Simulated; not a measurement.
# Ti8Sb7VNi8, r2SCAN: a self-consistent calculation at fixed positions

Program: an electronic-structure code (development build), plane waves with its own PAW datasets. The cell is a crystal's, with a point defect. It was generated, and needn't be a real material.

## Input

Lengths are in Å, energies in eV and positions fractional. Keys for the starting density, mixing and convergence are left out.

```yaml
crystal:
  lattice:
    - [-2.914641, 5.797451, 3.048854]
    - [5.830996, 0.156519, 5.786385]
    - [5.906047, 5.7951, 0.081468]
  atoms:
    - { symbol: Ti, position: [0.120872, 0.165752, 0.114862] }
    - { symbol: Ti, position: [0.128554, 0.191205, 0.642577] }
    - { symbol: Ti, position: [0.127711, 0.675804, 0.141905] }
    - { symbol: Ti, position: [0.128447, 0.703029, 0.630468] }
    - { symbol: Ti, position: [0.632389, 0.951006, 0.114207] }
    - { symbol: Ti, position: [0.620392, 0.939841, 0.618353] }
    - { symbol: Ti, position: [0.621193, 0.427364, 0.117021] }
    - { symbol: Ti, position: [0.635053, 0.434515, 0.621195] }
    - { symbol: Sb, position: [0.270483, 0.379535, 0.240871] }
    - { symbol: Sb, position: [0.240066, 0.365217, 0.761079] }
    - { symbol: Sb, position: [0.256026, 0.874905, 0.249527] }
    - { symbol: Sb, position: [0.263367, 0.860533, 0.762919] }
    - { symbol: Sb, position: [0.744948, 0.116578, 0.251615] }
    - { symbol: Sb, position: [0.74619, 0.124697, 0.753916] }
    - { symbol: V, position: [0.738104, 0.632212, 0.25451] }
    - { symbol: Sb, position: [0.748054, 0.616556, 0.759445] }
    - { symbol: Ni, position: [0.030045, 0.993535, 0.986409] }
    - { symbol: Ni, position: [0.025937, 0.992423, 0.489582] }
    - { symbol: Ni, position: [0.998242, 0.504133, 0.019735] }
    - { symbol: Ni, position: [0.991398, 0.504391, 0.469287] }
    - { symbol: Ni, position: [0.514779, 0.73537, 0.017329] }
    - { symbol: Ni, position: [0.484425, 0.757323, 0.492642] }
    - { symbol: Ni, position: [0.492588, 0.239232, 0.026725] }
    - { symbol: Ni, position: [0.525332, 0.27285, 0.468784] }
kpoints:
  mp_grid: { grid: [3, 3, 3], shift: [0.0, 0.5, 0.5] }
magnetization:
  spin_polarized: false
scf:
  occupations: { method: methfessel_paxton, width: 0.1593 }
  lower_state_search: "off"
hamiltonian:
  pseudopotentials: { kind: paw }
  xc: r2scan
basis:
  ecutwfc: 500
```

## Result

- Free energy: -115198.7576 eV per cell, -4799.9482 eV per atom (its zero depends on the PAW datasets)
- Energy extrapolated to zero smearing: -115198.7519 eV per cell
- Valence electrons: 358
- k-points at the start of the run: 14
- Spin: not polarised

Electrons near each atom are the smooth valence density's integral over a sphere (radii in Å: Ti 1.40, Sb 1.40, V 1.40, Ni 1.38). The spheres may overlap, only waves up to 11 Å⁻¹ are summed, and the values aren't ionic charges.

| Atom | Electrons |
|---|---|
| Ti 1 | 11.60 |
| Ti 2 | 11.41 |
| Ti 3 | 11.64 |
| Ti 4 | 11.50 |
| Ti 5 | 11.58 |
| Ti 6 | 11.43 |
| Ti 7 | 11.76 |
| Ti 8 | 11.41 |
| Sb 9 | 13.55 |
| Sb 10 | 13.61 |
| Sb 11 | 13.63 |
| Sb 12 | 13.59 |
| Sb 13 | 13.65 |
| Sb 14 | 13.61 |
| V 15 | 12.19 |
| Sb 16 | 13.54 |
| Ni 17 | 17.96 |
| Ni 18 | 17.74 |
| Ni 19 | 17.68 |
| Ni 20 | 17.86 |
| Ni 21 | 17.78 |
| Ni 22 | 17.79 |
| Ni 23 | 17.92 |
| Ni 24 | 17.80 |

Long-wave Fourier components of the smooth valence density, as its integral over the cell times exp(-iG·r), in electrons:

| h k l | d, Å | Re | Im |
|---|---|---|---|
| 0 1 1 | 7.086 | -0.69 | 1.00 |
| 0 1 0 | 6.906 | 0.89 | 1.16 |
| 1 0 0 | 6.806 | -4.26 | -4.17 |
| 0 0 1 | 6.679 | 4.74 | -11.2 |
| 1 0 1 | 5.753 | 0.12 | 2.89 |
| 1 1 1 | 5.420 | 2.55 | 2.46 |
| 1 -1 0 | 5.254 | -3.43 | -8.57 |
| 1 1 0 | 4.523 | 6.43 | -3.56 |
| 1 -1 -1 | 4.519 | 10.2 | -2.73 |
| 1 0 -1 | 4.159 | 0.10 | -8.79 |
| 0 2 1 | 4.105 | 1.03 | -15.6 |
| 0 1 2 | 3.962 | 0.00 | 2.69 |
| 1 1 2 | 3.952 | 3.94 | -5.53 |
| 0 1 -1 | 3.867 | 2.99 | -6.96 |

This state isn't known to be the ground state.
